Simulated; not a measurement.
# YKS2, r2SCANh: a self-consistent calculation at fixed positions

Program: an electronic-structure code (development build), plane waves with its own PAW datasets. The cell is strained, with displaced atoms. It was generated, and needn't be a real material.

## Input

Lengths are in Å, energies in eV and positions fractional. Keys for the starting density, mixing and convergence are left out.

```yaml
crystal:
  lattice:
    - [4.071434, -0.101444, -0.090607]
    - [-2.12357, 3.512557, 0.129294]
    - [-0.105781, -2.131971, 7.511479]
  atoms:
    - { symbol: "Y", position: [0.50841, 0.979613, 0.501001] }
    - { symbol: K, position: [0.913099, 0.94249, 0.992548] }
    - { symbol: S, position: [0.255948, 0.481171, 0.708901] }
    - { symbol: S, position: [0.740957, 0.503181, 0.288123] }
kpoints:
  mp_grid: { grid: [3, 3, 1], shift: [0, 0, 0] }
magnetization:
  spin_polarized: false
scf:
  occupations: { method: fermi_dirac, width: 0.011 }
hamiltonian:
  pseudopotentials: { kind: paw }
  xc: r2scanh
basis:
  ecutwfc: 500
```

## Result

The hybrid ran on the mesh above. Its free energy and density were then corrected to a 5×5×3 mesh, by adding the change that an r2SCAN run showed between the two meshes.

- Free energy: -7222.0085 eV per cell, -1805.5021 eV per atom (its zero depends on the PAW datasets)
- Valence electrons: 32
- k-points at the start of the run: 5
- Spin: not polarised

Electrons near each atom are the smooth valence density's integral over a sphere (radii in Å: Y 1.40, K 1.40, S 1.32). The spheres may overlap, only waves up to 11 Å⁻¹ are summed, and the values aren't ionic charges.

| Atom | Electrons |
|---|---|
| Y 1 | 8.71 |
| K 2 | 7.86 |
| S 3 | 5.42 |
| S 4 | 5.38 |

Long-wave Fourier components of the smooth valence density, as the integral over the cell of the density times exp(-iG·r), in electrons:

| h k l | d, Å | Re | Im |
|---|---|---|---|
| 0 0 1 | 7.556 | -4.12 | 0.39 |
| 0 0 2 | 3.778 | 5.86 | 0.36 |
| 1 -1 0 | 3.571 | 0.47 | 2.16 |
| 0 1 -1 | 3.393 | 0.73 | 1.00 |
| 1 0 0 | 3.386 | -1.36 | 3.21 |
| 1 -1 1 | 3.356 | 4.74 | 0.37 |
| 0 1 0 | 3.349 | 4.52 | 2.40 |
| 1 0 -1 | 3.296 | 4.53 | 2.35 |
| 1 -1 -1 | 3.114 | 15.9 | -0.48 |
| 1 0 1 | 2.919 | 14.2 | 2.54 |
| 0 1 -2 | 2.892 | 14.2 | 2.11 |
| 0 1 1 | 2.811 | 1.08 | 1.37 |
| 1 0 -2 | 2.753 | 1.86 | 2.22 |
| 1 -1 2 | 2.730 | 1.59 | 2.13 |

This state isn't known to be the ground state.
